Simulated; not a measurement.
# Au3PSe2, PBEsol: a self-consistent calculation at fixed positions

Program: an electronic-structure code (development build), plane waves with its own PAW datasets. The cell is a known structure type with other elements put in, then strained and with its atoms displaced. It was generated, and needn't be a real material.

## Input

Lengths are in Å, energies in eV and positions fractional. Keys for the starting density, mixing and convergence are left out.

```yaml
crystal:
  lattice:
    - [5.759029, -0.14603, 0.073678]
    - [-3.00598, 5.034647, -0.012028]
    - [0.062974, 0.024487, 4.719617]
  atoms:
    - { symbol: Au, position: [0.513048, 0.988008, 0.016165] }
    - { symbol: Au, position: [0.979536, 0.499002, 0.0095] }
    - { symbol: Au, position: [0.496002, 0.491206, 0.005042] }
    - { symbol: P, position: [0.026965, 0.011543, 0.480008] }
    - { symbol: Se, position: [0.666779, 0.337931, 0.338725] }
    - { symbol: Se, position: [0.324521, 0.65332, 0.677359] }
kpoints:
  mp_grid: { grid: [4, 4, 4], shift: [0.5, 0.5, 0.0] }
magnetization:
  spin_polarized: false
scf:
  occupations: { method: gaussian, width: 0.1012 }
  lower_state_search: "off"
hamiltonian:
  pseudopotentials: { kind: paw }
  xc: pbesol
basis:
  ecutwfc: 420
```

## Result

- Free energy: -50604.2645 eV per cell, -8434.0441 eV per atom (its zero depends on the PAW datasets)
- Energy extrapolated to zero smearing: -50604.2507 eV per cell
- Valence electrons: 94
- k-points at the start of the run: 32
- Spin: not polarised

Electrons near each atom are the smooth valence density's integral over a sphere (radii in Å: Au 1.40, P 1.39, Se 1.40). The spheres may overlap, only waves up to 11 Å⁻¹ are summed, and the values aren't ionic charges.

| Atom | Electrons |
|---|---|
| Au 1 | 18.06 |
| Au 2 | 18.31 |
| Au 3 | 18.07 |
| P 4 | 3.71 |
| Se 5 | 15.74 |
| Se 6 | 15.54 |

Long-wave Fourier components of the smooth valence density, as its integral over the cell times exp(-iG·r), in electrons:

| h k l | d, Å | Re | Im |
|---|---|---|---|
| 1 -1 0 | 5.089 | -25.1 | -0.25 |
| 0 1 0 | 4.957 | -27.2 | -0.43 |
| 1 0 0 | 4.868 | -25.2 | 1.96 |
| 0 0 1 | 4.718 | 29.9 | -2.68 |
| 1 -1 1 | 3.491 | -27.4 | 2.29 |
| 0 1 1 | 3.437 | -25.9 | 0.17 |
| 1 0 1 | 3.437 | 8.55 | 2.93 |
| 1 -1 -1 | 3.430 | 8.59 | 0.05 |
| 0 1 -1 | 3.398 | 8.14 | 2.52 |
| 1 0 -1 | 3.342 | -27.2 | 1.08 |
| 1 -2 0 | 2.930 | 11.6 | 4.31 |
| 2 -1 0 | 2.876 | 11.3 | -5.23 |
| 1 1 0 | 2.804 | 11.1 | 0.24 |
| 2 -2 0 | 2.545 | 19.3 | -1.45 |

This state isn't known to be the ground state.
